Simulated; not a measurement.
# Tl, PBEsol: a self-consistent calculation at fixed positions

Program: an electronic-structure code (development build), plane waves with its own PAW datasets. The cell matches entry 1540913 of the Crystallography Open Database, at 0.497 times its volume per atom.

## Input

Lengths are in Å, energies in eV and positions fractional. Keys for the starting density, mixing and convergence are left out.

```yaml
crystal:
  lattice:
    - [-1.936427, 1.936427, 1.936427]
    - [1.936427, -1.936427, 1.936427]
    - [1.936427, 1.936427, -1.936427]
  atoms:
    - { symbol: Tl, position: [0.0, 0.0, 0.0] }
kpoints:
  mp_grid: { grid: [7, 7, 7], shift: [0.5, 0.5, 0.5] }
magnetization:
  spin_polarized: false
scf:
  occupations: { method: fermi_dirac, width: 0.0117 }
  lower_state_search: "off"
hamiltonian:
  pseudopotentials: { kind: paw }
  xc: pbesol
basis:
  ecutwfc: 420
```

## Result

- Free energy: -11295.6644 eV per cell, -11295.6644 eV per atom (its zero depends on the PAW datasets)
- Energy extrapolated to zero smearing: -11295.6640 eV per cell
- Valence electrons: 13
- k-points at the start of the run: 20
- Spin: not polarised

Electrons near each atom are the smooth valence density's integral over a sphere (radii in Å: Tl 1.40). The spheres may overlap, only waves up to 11 Å⁻¹ are summed, and the values aren't ionic charges.

| Atom | Electrons |
|---|---|
| Tl 1 | 11.23 |

Long-wave Fourier components of the smooth valence density, as its integral over the cell times exp(-iG·r), in electrons:

| h k l | d, Å | Re | Im |
|---|---|---|---|
| 0 0 1 | 2.739 | 6.19 | 0.00 |
| 0 1 0 | 2.739 | 6.19 | 0.00 |
| 0 1 -1 | 2.739 | 6.19 | 0.00 |
| 1 0 0 | 2.739 | 6.19 | 0.00 |
| 1 0 -1 | 2.739 | 6.19 | 0.00 |
| 1 -1 0 | 2.739 | 6.19 | 0.00 |
| 1 1 -1 | 1.936 | 3.57 | 0.00 |
| 1 -1 1 | 1.936 | 3.57 | 0.00 |
| 1 -1 -1 | 1.936 | 3.57 | 0.00 |
| 0 1 1 | 1.581 | 2.22 | 0.00 |
| 0 1 -2 | 1.581 | 2.22 | 0.00 |
| 0 2 -1 | 1.581 | 2.22 | 0.00 |
| 1 0 1 | 1.581 | 2.22 | 0.00 |
| 1 0 -2 | 1.581 | 2.22 | 0.00 |

This state isn't known to be the ground state.
